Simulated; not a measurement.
# Zn2P2Lu, a composed functional: a self-consistent calculation at fixed positions

Program: an electronic-structure code (development build), plane waves with its own PAW datasets. The cell is a known structure type with other elements put in, at an estimated volume. It was generated, and needn't be a real material.

## Input

Lengths are in Å, energies in eV and positions fractional. Keys for the starting density, mixing and convergence are left out.

```yaml
crystal:
  lattice:
    - [2.00912, 3.479895, 0.0]
    - [-2.00912, 3.479895, 0.0]
    - [0.0, 0.0, 6.715988]
  atoms:
    - { symbol: Zn, position: [0.3333, 0.3334, 0.634] }
    - { symbol: Zn, position: [0.6667, 0.6666, 0.366] }
    - { symbol: P, position: [0.3333, 0.3334, 0.2589] }
    - { symbol: P, position: [0.6667, 0.6666, 0.7411] }
    - { symbol: Lu, position: [0.0, 0.0, 0.0] }
kpoints:
  mp_grid: { grid: [3, 3, 2], shift: [0, 0, 0] }
magnetization:
  spin_polarized: false
scf:
  occupations: { method: fermi_dirac, width: 0.1199 }
hamiltonian:
  pseudopotentials: { kind: paw }
  xc:
    exchange: pbe
    correlation: pbe
    exx: { coeff: 0.33, omega: 0.284 }
basis:
  ecutwfc: 420
```

## Result

The hybrid ran on the mesh above. Its free energy and density were then corrected to a 5×5×3 mesh, by adding the change that a PBE run showed between the two meshes.

- Free energy: -22886.1162 eV per cell, -4577.2232 eV per atom (its zero depends on the PAW datasets)
- Valence electrons: 59
- k-points at the start of the run: 8
- Spin: not polarised

Electrons near each atom are the smooth valence density's integral over a sphere (radii in Å: Zn 1.40, P 1.39, Lu 1.40). The spheres may overlap, only waves up to 11 Å⁻¹ are summed, and the values aren't ionic charges.

| Atom | Electrons |
|---|---|
| Zn 1 | 11.34 |
| Zn 2 | 11.34 |
| P 3 | 4.70 |
| P 4 | 4.70 |
| Lu 5 | 22.73 |

Long-wave Fourier components of the smooth valence density, as its integral over the cell times exp(-iG·r), in electrons:

| h k l | d, Å | Re | Im |
|---|---|---|---|
| 0 0 1 | 6.716 | 7.62 | 0.00 |
| 0 1 0 | 3.480 | 7.06 | 0.00 |
| 1 0 0 | 3.480 | 7.07 | 0.00 |
| 1 1 0 | 3.480 | 7.07 | 0.00 |
| 0 0 2 | 3.358 | 11.6 | 0.00 |
| 0 1 1 | 3.090 | 31.0 | 0.00 |
| 0 1 -1 | 3.090 | 15.5 | 0.00 |
| 1 0 1 | 3.090 | 31.0 | 0.00 |
| 1 0 -1 | 3.090 | 15.5 | 0.00 |
| 1 1 1 | 3.090 | 15.5 | 0.00 |
| 1 1 -1 | 3.090 | 31.0 | 0.00 |
| 0 1 2 | 2.416 | 4.06 | 0.00 |
| 0 1 -2 | 2.416 | 29.2 | 0.00 |
| 1 0 2 | 2.416 | 4.05 | 0.00 |

This state isn't known to be the ground state.
